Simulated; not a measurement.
# Ce4Ag4Ge4, PBE: a self-consistent calculation at fixed positions

Program: an electronic-structure code (development build), plane waves with its own PAW datasets. The cell is a slab in vacuum. It was generated, and needn't be a real material.

## Input

Lengths are in Å, energies in eV and positions fractional. Keys for the starting density, mixing and convergence are left out.

```yaml
crystal:
  lattice:
    - [4.57975, 0.0, 0.0]
    - [2.355411, -3.985921, 0.0]
    - [0.0, 0.0, 26.493802]
  atoms:
    - { symbol: Ce, position: [0.927852, 0.99931, 0.042905] }
    - { symbol: Ce, position: [0.932352, 0.037734, 0.317089] }
    - { symbol: Ce, position: [0.940232, 0.054863, 0.171421] }
    - { symbol: Ce, position: [0.948048, 0.018152, 0.450611] }
    - { symbol: Ag, position: [0.316985, 0.263357, 0.260484] }
    - { symbol: Ag, position: [0.259655, 0.335667, 0.529859] }
    - { symbol: Ag, position: [0.666404, 0.695104, 0.107773] }
    - { symbol: Ag, position: [0.597629, 0.652469, 0.372594] }
    - { symbol: Ge, position: [0.310887, 0.35741, 0.094216] }
    - { symbol: Ge, position: [0.242693, 0.396206, 0.37627] }
    - { symbol: Ge, position: [0.651219, 0.613471, 0.223012] }
    - { symbol: Ge, position: [0.602916, 0.606155, 0.512663] }
kpoints:
  mp_grid: { grid: [5, 5, 1], shift: [0.0, 0.0, 0.0] }
magnetization:
  spin_polarized: false
scf:
  occupations: { method: fermi_dirac }
  lower_state_search: "off"
hamiltonian:
  pseudopotentials: { kind: paw }
  xc: pbe
basis:
  ecutwfc: 420
```

## Result

- Free energy: -73846.2038 eV per cell, -6153.8503 eV per atom (its zero depends on the PAW datasets)
- Energy extrapolated to zero smearing: -73845.6679 eV per cell
- Valence electrons: 180
- k-points at the start of the run: 13
- Spin: not polarised

Electrons near each atom are the smooth valence density's integral over a sphere (radii in Å: Ce 1.40, Ag 1.40, Ge 1.40). The spheres may overlap, only waves up to 11 Å⁻¹ are summed, and the values aren't ionic charges.

| Atom | Electrons |
|---|---|
| Ce 1 | 9.39 |
| Ce 2 | 9.44 |
| Ce 3 | 9.44 |
| Ce 4 | 9.30 |
| Ag 5 | 18.15 |
| Ag 6 | 18.05 |
| Ag 7 | 18.29 |
| Ag 8 | 18.30 |
| Ge 9 | 13.10 |
| Ge 10 | 13.08 |
| Ge 11 | 12.98 |
| Ge 12 | 12.89 |

Long-wave Fourier components of the smooth valence density, as the integral over the cell of the density times exp(-iG·r), in electrons:

| h k l | d, Å | Re | Im |
|---|---|---|---|
| 0 0 1 | 26.494 | -27.3 | -98.8 |
| 0 0 2 | 13.247 | 13.4 | -9.97 |
| 0 0 3 | 8.831 | -18.9 | -20.9 |
| 0 0 4 | 6.623 | -0.79 | -29.4 |
| 0 0 5 | 5.299 | -26.0 | 10.9 |
| 0 0 6 | 4.416 | -11.8 | -30.8 |
| 1 1 0 | 3.999 | -19.9 | -8.49 |
| 0 1 0 | 3.986 | -29.5 | -7.41 |
| 1 1 1 | 3.954 | -5.37 | 15.3 |
| 1 1 -1 | 3.954 | 11.2 | -5.81 |
| 1 0 0 | 3.943 | -21.1 | -2.46 |
| 0 1 1 | 3.942 | 16.1 | 19.8 |
| 0 1 -1 | 3.942 | 19.3 | -3.47 |
| 1 0 1 | 3.900 | 12.2 | 26.8 |

This state isn't known to be the ground state. Spin polarisation was switched off, and a magnetic state may lie much lower.
